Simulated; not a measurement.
# CrF6K2Na, r2SCAN: a self-consistent calculation at fixed positions

Program: an electronic-structure code (development build), plane waves with its own PAW datasets. The cell is strained, with displaced atoms. It was generated, and needn't be a real material.

## Input

Lengths are in Å, energies in eV and positions fractional. Keys for the starting density, mixing and convergence are left out.

```yaml
crystal:
  lattice:
    - [-0.046239, 4.147183, 4.299964]
    - [4.233345, 0.034993, 4.218732]
    - [4.254164, 4.08677, 0.014174]
  atoms:
    - { symbol: Cr, position: [0.017853, 0.990561, 0.019791] }
    - { symbol: F, position: [0.776774, 0.228407, 0.231865] }
    - { symbol: F, position: [0.241314, 0.743022, 0.253117] }
    - { symbol: F, position: [0.259148, 0.78973, 0.742608] }
    - { symbol: F, position: [0.790683, 0.220045, 0.739944] }
    - { symbol: F, position: [0.235723, 0.196791, 0.771767] }
    - { symbol: F, position: [0.774344, 0.752109, 0.237693] }
    - { symbol: K, position: [0.23967, 0.245001, 0.258644] }
    - { symbol: K, position: [0.742325, 0.713483, 0.775069] }
    - { symbol: Na, position: [0.497066, 0.474071, 0.507281] }
kpoints:
  mp_grid: { grid: [4, 4, 4], shift: [0.0, 0.5, 0.0] }
magnetization:
  spin_polarized: false
scf:
  occupations: { method: fermi_dirac, width: 0.0196 }
  lower_state_search: "off"
hamiltonian:
  pseudopotentials: { kind: paw }
  xc: r2scan
basis:
  ecutwfc: 500
```

## Result

- Free energy: -12825.0334 eV per cell, -1282.5033 eV per atom (its zero depends on the PAW datasets)
- Energy extrapolated to zero smearing: -12825.0028 eV per cell
- Valence electrons: 83
- k-points at the start of the run: 32
- Spin: not polarised

Electrons near each atom are the smooth valence density's integral over a sphere (radii in Å: Cr 1.40, F 0.96, K 1.40, Na 1.40). The spheres may overlap, only waves up to 11 Å⁻¹ are summed, and the values aren't ionic charges.

| Atom | Electrons |
|---|---|
| Cr 1 | 14.02 |
| F 2 | 6.74 |
| F 3 | 6.76 |
| F 4 | 6.72 |
| F 5 | 6.72 |
| F 6 | 6.77 |
| F 7 | 6.71 |
| K 8 | 7.81 |
| K 9 | 7.81 |
| Na 10 | 8.53 |

Long-wave Fourier components of the smooth valence density, as its integral over the cell times exp(-iG·r), in electrons:

| h k l | d, Å | Re | Im |
|---|---|---|---|
| 1 0 0 | 4.927 | 8.10 | -1.67 |
| 1 1 1 | 4.857 | 9.32 | -2.79 |
| 0 0 1 | 4.832 | 5.60 | -1.11 |
| 0 1 0 | 4.802 | 8.07 | -0.38 |
| 0 1 1 | 4.266 | 18.1 | 2.95 |
| 1 1 0 | 4.251 | 18.7 | -5.12 |
| 1 0 1 | 4.099 | 17.9 | -2.30 |
| 1 0 -1 | 3.035 | 15.1 | 3.02 |
| 1 2 1 | 2.988 | 15.9 | 3.52 |
| 2 1 1 | 2.985 | 14.8 | -2.47 |
| 1 -1 0 | 2.964 | 15.1 | -2.43 |
| 1 1 2 | 2.947 | 14.4 | -2.17 |
| 0 1 -1 | 2.918 | 14.3 | 0.82 |
| 2 1 0 | 2.584 | 0.30 | -2.84 |

This state isn't known to be the ground state.
